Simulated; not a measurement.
# Fe2Se6P, r2SCAN: a self-consistent calculation at fixed positions

Program: an electronic-structure code (development build), plane waves with its own PAW datasets. The cell is a crystal's, with a point defect. It was generated, and needn't be a real material.

## Input

Lengths are in Å, energies in eV and positions fractional. Keys for the starting density, mixing and convergence are left out.

```yaml
crystal:
  lattice:
    - [6.318562, -0.016459, 0.035016]
    - [-3.173535, 5.475678, -0.00358]
    - [-3.127144, 1.847655, 6.660634]
  atoms:
    - { symbol: Fe, position: [0.805662, 0.166057, 0.48946] }
    - { symbol: Fe, position: [0.155593, 0.816885, 0.507385] }
    - { symbol: Se, position: [0.605044, 0.04254, 0.74593] }
    - { symbol: Se, position: [0.936644, 0.757784, 0.739717] }
    - { symbol: Se, position: [0.202988, 0.43943, 0.728466] }
    - { symbol: P, position: [0.446726, 0.562032, 0.324233] }
    - { symbol: Se, position: [0.397232, 0.894788, 0.246592] }
    - { symbol: Se, position: [0.052184, 0.242908, 0.219725] }
    - { symbol: Se, position: [0.757423, 0.586519, 0.228193] }
kpoints:
  mp_grid: { grid: [4, 4, 3], shift: [0.0, 0.0, 0.0] }
magnetization:
  spin_polarized: false
scf:
  occupations: { method: methfessel_paxton, width: 0.0159 }
  lower_state_search: "off"
hamiltonian:
  pseudopotentials: { kind: paw }
  xc: r2scan
basis:
  ecutwfc: 500
```

## Result

- Free energy: -42596.0445 eV per cell, -4732.8938 eV per atom (its zero depends on the PAW datasets)
- Energy extrapolated to zero smearing: -42596.0446 eV per cell
- Valence electrons: 133
- k-points at the start of the run: 26
- Spin: not polarised

Electrons near each atom are the smooth valence density's integral over a sphere (radii in Å: Fe 1.40, Se 1.40, P 1.39). The spheres may overlap, only waves up to 11 Å⁻¹ are summed, and the values aren't ionic charges.

| Atom | Electrons |
|---|---|
| Fe 1 | 15.26 |
| Fe 2 | 15.34 |
| Se 3 | 14.76 |
| Se 4 | 14.72 |
| Se 5 | 14.79 |
| P 6 | 4.73 |
| Se 7 | 15.15 |
| Se 8 | 14.88 |
| Se 9 | 14.95 |

Long-wave Fourier components of the smooth valence density, as its integral over the cell times exp(-iG·r), in electrons:

| h k l | d, Å | Re | Im |
|---|---|---|---|
| 0 0 1 | 6.673 | -29.5 | -3.47 |
| 1 0 0 | 5.282 | 18.0 | 2.06 |
| 1 -1 -1 | 5.279 | 18.9 | 5.04 |
| 0 1 0 | 5.267 | 10.5 | 8.83 |
| 1 -1 0 | 4.823 | -21.3 | 8.38 |
| 0 1 1 | 4.809 | -14.3 | 1.14 |
| 1 0 -1 | 4.768 | -10.5 | -4.98 |
| 1 0 1 | 3.711 | -8.42 | 5.80 |
| 1 -1 -2 | 3.684 | -8.00 | -5.81 |
| 0 1 -1 | 3.682 | -7.19 | -5.53 |
| 0 0 2 | 3.337 | -44.5 | -11.1 |
| 1 -1 1 | 3.244 | 11.9 | -3.81 |
| 0 1 2 | 3.238 | 9.93 | -3.00 |
| 1 0 -2 | 3.210 | 8.08 | 7.17 |

This state isn't known to be the ground state.
